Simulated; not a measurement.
# Cu2O4Cr2, B3LYP: a self-consistent calculation at fixed positions

Program: an electronic-structure code (development build), plane waves with its own PAW datasets. The cell matches entry 8104065 of the Crystallography Open Database, at 1.043 times its volume per atom.

## Input

Lengths are in Å, energies in eV and positions fractional. Keys for the starting density, mixing and convergence are left out.

```yaml
crystal:
  lattice:
    - [3.015856, 0.0, 0.0]
    - [-1.507928, 2.611809, 0.0]
    - [0.0, 0.0, 11.560445]
  atoms:
    - { symbol: Cu, position: [0.3333, 0.6667, 0.25] }
    - { symbol: Cu, position: [0.6666, 0.3333, 0.75] }
    - { symbol: O, position: [0.3333, 0.6667, 0.0881] }
    - { symbol: O, position: [0.6666, 0.3333, 0.5881] }
    - { symbol: O, position: [0.3333, 0.6667, 0.4119] }
    - { symbol: O, position: [0.6667, 0.3334, 0.9119] }
    - { symbol: Cr, position: [0.0, 0.0, 0.0] }
    - { symbol: Cr, position: [0.0, 0.0, 0.5] }
kpoints:
  mp_grid: { grid: [5, 5, 1], shift: [0, 0, 0] }
magnetization:
  spin_polarized: false
scf:
  occupations: { method: methfessel_paxton, width: 0.0242 }
hamiltonian:
  pseudopotentials: { kind: paw }
  xc: b3lyp
basis:
  ecutwfc: 420
```

## Result

The hybrid ran on the mesh above. Its free energy and density were then corrected to a 7×7×2 mesh, by adding the change that a BLYP run showed between the two meshes.

- Free energy: -22306.2809 eV per cell, -2788.2851 eV per atom (its zero depends on the PAW datasets)
- Valence electrons: 90
- k-points at the start of the run: 13
- Spin: not polarised

Electrons near each atom are the smooth valence density's integral over a sphere (radii in Å: Cu 1.40, O 0.95, Cr 1.40). The spheres may overlap, only waves up to 11 Å⁻¹ are summed, and the values aren't ionic charges.

| Atom | Electrons |
|---|---|
| Cu 1 | 18.81 |
| Cu 2 | 18.81 |
| O 3 | 5.77 |
| O 4 | 5.77 |
| O 5 | 5.77 |
| O 6 | 5.77 |
| Cr 7 | 13.85 |
| Cr 8 | 13.85 |

Long-wave Fourier components of the smooth valence density, as its integral over the cell times exp(-iG·r), in electrons:

| h k l | d, Å | Re | Im |
|---|---|---|---|
| 0 0 2 | 5.780 | -0.50 | 0.00 |
| 0 0 4 | 2.890 | 36.3 | 0.00 |
| 0 1 0 | 2.612 | -4.98 | 0.00 |
| 1 0 0 | 2.612 | -4.98 | -0.01 |
| 1 -1 0 | 2.612 | -5.11 | -0.01 |
| 0 1 1 | 2.548 | 30.5 | 0.00 |
| 0 1 -1 | 2.548 | -30.5 | 0.00 |
| 1 0 1 | 2.548 | -30.5 | -0.01 |
| 1 0 -1 | 2.548 | 30.5 | 0.01 |
| 1 -1 1 | 2.548 | 30.5 | 0.01 |
| 1 -1 -1 | 2.548 | -30.5 | -0.01 |
| 0 1 2 | 2.380 | 25.2 | 0.00 |
| 0 1 -2 | 2.380 | 25.2 | 0.00 |
| 1 0 2 | 2.380 | 25.2 | 0.01 |

This state isn't known to be the ground state.
